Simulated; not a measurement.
# OH2, PBE: a self-consistent calculation at fixed positions

Program: an electronic-structure code (development build), plane waves with its own PAW datasets. The system is an isolated atom, molecule or cluster in a periodic box.

## Input

Lengths are in Å, energies in eV and positions fractional. Keys for the starting density, mixing and convergence are left out.

```yaml
crystal:
  lattice:
    - [12.145999, 0.0, 0.0]
    - [0.0, 11.285807, 0.0]
    - [0.0, 0.0, 12.018435]
  atoms:
    - { symbol: O, position: [0.466779495, 0.483993308, 0.476096883] }
    - { symbol: H, position: [0.44971641, 0.516006692, 0.545510276] }
    - { symbol: H, position: [0.55028359, 0.496263732, 0.454489724] }
kpoints:
  mp_grid: { grid: [1, 1, 1], shift: [0.0, 0.0, 0.0] }
magnetization:
  spin_polarized: false
scf:
  occupations: { method: fermi_dirac, width: 0.0708 }
  lower_state_search: "off"
hamiltonian:
  pseudopotentials: { kind: paw }
  xc: pbe
basis:
  ecutwfc: 420
```

## Result

- Free energy: -598.9771 eV per cell, -199.6590 eV per atom (its zero depends on the PAW datasets)
- Energy extrapolated to zero smearing: -598.9771 eV per cell
- Valence electrons: 8
- k-points at the start of the run: 1
- Spin: not polarised

Electrons near each atom are the smooth valence density's integral over a sphere (radii in Å: O 0.95, H 0.66). The spheres may overlap, only waves up to 11 Å⁻¹ are summed, and the values aren't ionic charges.

| Atom | Electrons |
|---|---|
| O 1 | 5.91 |
| H 2 | 1.14 |
| H 3 | 0.84 |

Long-wave Fourier components of the smooth valence density, as its integral over the cell times exp(-iG·r), in electrons:

| h k l | d, Å | Re | Im |
|---|---|---|---|
| 1 0 0 | 12.146 | -7.61 | -1.34 |
| 0 0 1 | 12.018 | -7.68 | -0.97 |
| 0 1 0 | 11.286 | -7.72 | -0.60 |
| 1 0 1 | 8.543 | 7.20 | 2.21 |
| 1 0 -1 | 8.543 | 7.42 | 0.36 |
| 1 1 0 | 8.268 | 7.24 | 1.86 |
| 1 -1 0 | 8.268 | 7.45 | 0.72 |
| 0 1 1 | 8.227 | 7.32 | 1.52 |
| 0 1 -1 | 8.227 | 7.51 | -0.36 |
| 1 1 1 | 6.812 | -6.75 | -2.67 |
| 1 1 -1 | 6.812 | -7.16 | -0.93 |
| 1 -1 1 | 6.812 | -7.15 | -1.61 |
| 1 -1 -1 | 6.812 | -7.17 | 0.22 |
| 2 0 0 | 6.073 | 6.54 | 2.44 |

This state isn't known to be the ground state.
